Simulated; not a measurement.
# Cr4Ho2Si4, r2SCAN +U: a self-consistent calculation at fixed positions

Program: an electronic-structure code (development build), plane waves with its own PAW datasets. The cell is a known structure type with other elements put in, at an estimated volume. It was generated, and needn't be a real material.

## Input

Lengths are in Å, energies in eV and positions fractional. Keys for the starting density, mixing and convergence are left out.

```yaml
crystal:
  lattice:
    - [0.0, 4.0226793, 0.0]
    - [4.0226793, 0.0, 0.0]
    - [4.0226783, 4.0226783, -9.73185877]
  atoms:
    - { symbol: Cr, position: [0.75, 0.25, 0.25], spin: 3.0 }
    - { symbol: Cr, position: [0.75, 0.25, 0.75], spin: -3.0 }
    - { symbol: Cr, position: [0.25, 0.75, 0.25], spin: 3.0 }
    - { symbol: Cr, position: [0.25, 0.75, 0.75], spin: -3.0 }
    - { symbol: Ho, position: [0.0, 0.0, 0.0], spin: 4.0 }
    - { symbol: Ho, position: [0.0, 0.0, 0.5], spin: -4.0 }
    - { symbol: Si, position: [0.39, 0.39, 0.11] }
    - { symbol: Si, position: [0.39, 0.39, 0.61] }
    - { symbol: Si, position: [0.61, 0.61, 0.39] }
    - { symbol: Si, position: [0.61, 0.61, 0.89] }
kpoints:
  mp_grid: { grid: [5, 5, 2], shift: [0.0, 0.0, 0.5] }
magnetization:
  spin_polarized: true
scf:
  occupations: { method: fermi_dirac }
hamiltonian:
  pseudopotentials: { kind: paw }
  xc: r2scan
  hubbard:
    projectors: all-electron-ortho-atomic
    sites:
      - { species: Cr, l: d, u_eff: 1.77 }
      - { species: Ho, l: f, u_eff: 7.16 }
basis:
  ecutwfc: 500
```

## Result

- Free energy: -38750.6419 eV per cell, -3875.0642 eV per atom (its zero depends on the PAW datasets)
- Energy extrapolated to zero smearing: -38750.5761 eV per cell
- Valence electrons: 114
- k-points at the start of the run: 25 (the crystal's symmetry wasn't imposed)
- Spin: collinear
- Total spin moment of the cell: about 0.0 μB

Electrons near each atom are the smooth valence density's integral over a sphere (radii in Å: Cr 1.40, Ho 1.40, Si 1.40). The spheres may overlap, only waves up to 11 Å⁻¹ are summed, and the values aren't ionic charges. The spin moments are the program's own, from other spheres that don't overlap.

| Atom | Electrons | Spin moment, μB |
|---|---|---|
| Cr 1 | 13.58 | -3.24 |
| Cr 2 | 13.58 | -3.24 |
| Cr 3 | 13.58 | 3.24 |
| Cr 4 | 13.58 | 3.24 |
| Ho 5 | 18.83 | 4.07 |
| Ho 6 | 18.83 | -4.07 |
| Si 7 | 3.99 | -0.01 |
| Si 8 | 3.99 | 0.01 |
| Si 9 | 3.99 | 0.01 |
| Si 10 | 3.99 | -0.01 |

Long-wave Fourier components of the smooth valence density, as its integral over the cell times exp(-iG·r), in electrons:

| h k l | d, Å | Re | Im |
|---|---|---|---|
| 0 0 2 | 4.866 | -11.1 | 0.00 |
| 0 1 0 | 3.718 | 25.0 | 0.00 |
| 1 0 0 | 3.718 | 25.0 | 0.00 |
| 0 1 2 | 3.718 | 25.0 | 0.00 |
| 1 0 2 | 3.718 | 25.0 | 0.00 |
| 1 -1 0 | 2.845 | -6.74 | 0.00 |
| 1 1 2 | 2.845 | -6.74 | 0.00 |
| 0 1 -2 | 2.525 | 24.5 | 0.00 |
| 1 0 -2 | 2.525 | 24.5 | 0.00 |
| 0 1 4 | 2.525 | 24.5 | 0.00 |
| 1 0 4 | 2.525 | 24.5 | 0.00 |
| 1 1 0 | 2.456 | 55.5 | 0.00 |
| 1 -1 2 | 2.456 | 55.5 | 0.00 |
| 1 -1 -2 | 2.456 | 55.5 | 0.00 |

This state isn't known to be the ground state. An open f shell has many self-consistent states, and a run often ends in a higher one.
